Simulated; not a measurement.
# Al6Y6Ge4Ni2, PBE: a self-consistent calculation at fixed positions

Program: an electronic-structure code (development build), plane waves with its own PAW datasets. The cell is a slab in vacuum. It was generated, and needn't be a real material.

## Input

Lengths are in Å, energies in eV and positions fractional. Keys for the starting density, mixing and convergence are left out.

```yaml
crystal:
  lattice:
    - [4.225707, 0.0, 0.0]
    - [0.049214, -10.124528, 0.0]
    - [0.0, 0.0, 22.656505]
  atoms:
    - { symbol: Al, position: [0.455055, 0.940323, 0.034727] }
    - { symbol: Al, position: [0.517883, 0.471004, 0.234956] }
    - { symbol: Al, position: [0.499903, 0.555991, 0.082158] }
    - { symbol: Al, position: [0.472537, 0.088357, 0.300838] }
    - { symbol: Al, position: [0.495991, 0.193959, 0.026336] }
    - { symbol: Al, position: [0.440837, 0.666662, 0.242749] }
    - { symbol: "Y", position: [0.942943, 0.767973, 0.103134] }
    - { symbol: "Y", position: [0.030402, 0.305781, 0.308362] }
    - { symbol: "Y", position: [0.010349, 0.065913, 0.146453] }
    - { symbol: "Y", position: [0.03065, 0.581184, 0.36582] }
    - { symbol: "Y", position: [0.981124, 0.367444, 0.105196] }
    - { symbol: "Y", position: [0.998572, 0.886366, 0.312965] }
    - { symbol: Ge, position: [0.484481, 0.246725, 0.186621] }
    - { symbol: Ge, position: [0.520264, 0.72497, 0.401528] }
    - { symbol: Ge, position: [0.451788, 0.887791, 0.191385] }
    - { symbol: Ge, position: [0.469437, 0.417392, 0.401369] }
    - { symbol: Ni, position: [0.945153, 0.569684, 0.199153] }
    - { symbol: Ni, position: [0.962184, 0.097883, 0.397902] }
kpoints:
  mp_grid: { grid: [4, 2, 1], shift: [0.0, 0.0, 0.0] }
magnetization:
  spin_polarized: false
scf:
  occupations: { method: fermi_dirac }
  lower_state_search: "off"
hamiltonian:
  pseudopotentials: { kind: paw }
  xc: pbe
basis:
  ecutwfc: 420
```

## Result

- Free energy: -55170.4012 eV per cell, -3065.0223 eV per atom (its zero depends on the PAW datasets)
- Energy extrapolated to zero smearing: -55170.1339 eV per cell
- Valence electrons: 176
- k-points at the start of the run: 6
- Spin: not polarised

Electrons near each atom are the smooth valence density's integral over a sphere (radii in Å: Al 1.40, Y 1.40, Ge 1.40, Ni 1.38). The spheres may overlap, only waves up to 11 Å⁻¹ are summed, and the values aren't ionic charges.

| Atom | Electrons |
|---|---|
| Al 1 | 1.81 |
| Al 2 | 2.53 |
| Al 3 | 1.89 |
| Al 4 | 1.92 |
| Al 5 | 1.76 |
| Al 6 | 2.40 |
| Y 7 | 8.86 |
| Y 8 | 8.87 |
| Y 9 | 8.90 |
| Y 10 | 9.12 |
| Y 11 | 8.91 |
| Y 12 | 8.79 |
| Ge 13 | 12.95 |
| Ge 14 | 12.81 |
| Ge 15 | 12.93 |
| Ge 16 | 12.77 |
| Ni 17 | 17.61 |
| Ni 18 | 17.09 |

Long-wave Fourier components of the smooth valence density, as its integral over the cell times exp(-iG·r), in electrons:

| h k l | d, Å | Re | Im |
|---|---|---|---|
| 0 0 1 | 22.657 | -4.74 | -131 |
| 0 0 2 | 11.328 | -34.5 | 4.34 |
| 0 1 0 | 10.124 | -6.71 | -0.40 |
| 0 1 1 | 9.244 | 4.39 | 5.84 |
| 0 1 -1 | 9.244 | 3.49 | -5.85 |
| 0 0 3 | 7.552 | -10.8 | -38.2 |
| 0 1 2 | 7.549 | 3.50 | -4.49 |
| 0 1 -2 | 7.549 | 1.88 | 1.38 |
| 0 1 3 | 6.053 | -1.22 | -0.08 |
| 0 1 -3 | 6.053 | 2.38 | -1.72 |
| 0 0 4 | 5.664 | -51.5 | 36.6 |
| 0 2 0 | 5.062 | -0.77 | -2.90 |
| 0 1 4 | 4.943 | -0.63 | -0.72 |
| 0 1 -4 | 4.943 | 0.00 | 5.79 |

This state isn't known to be the ground state.
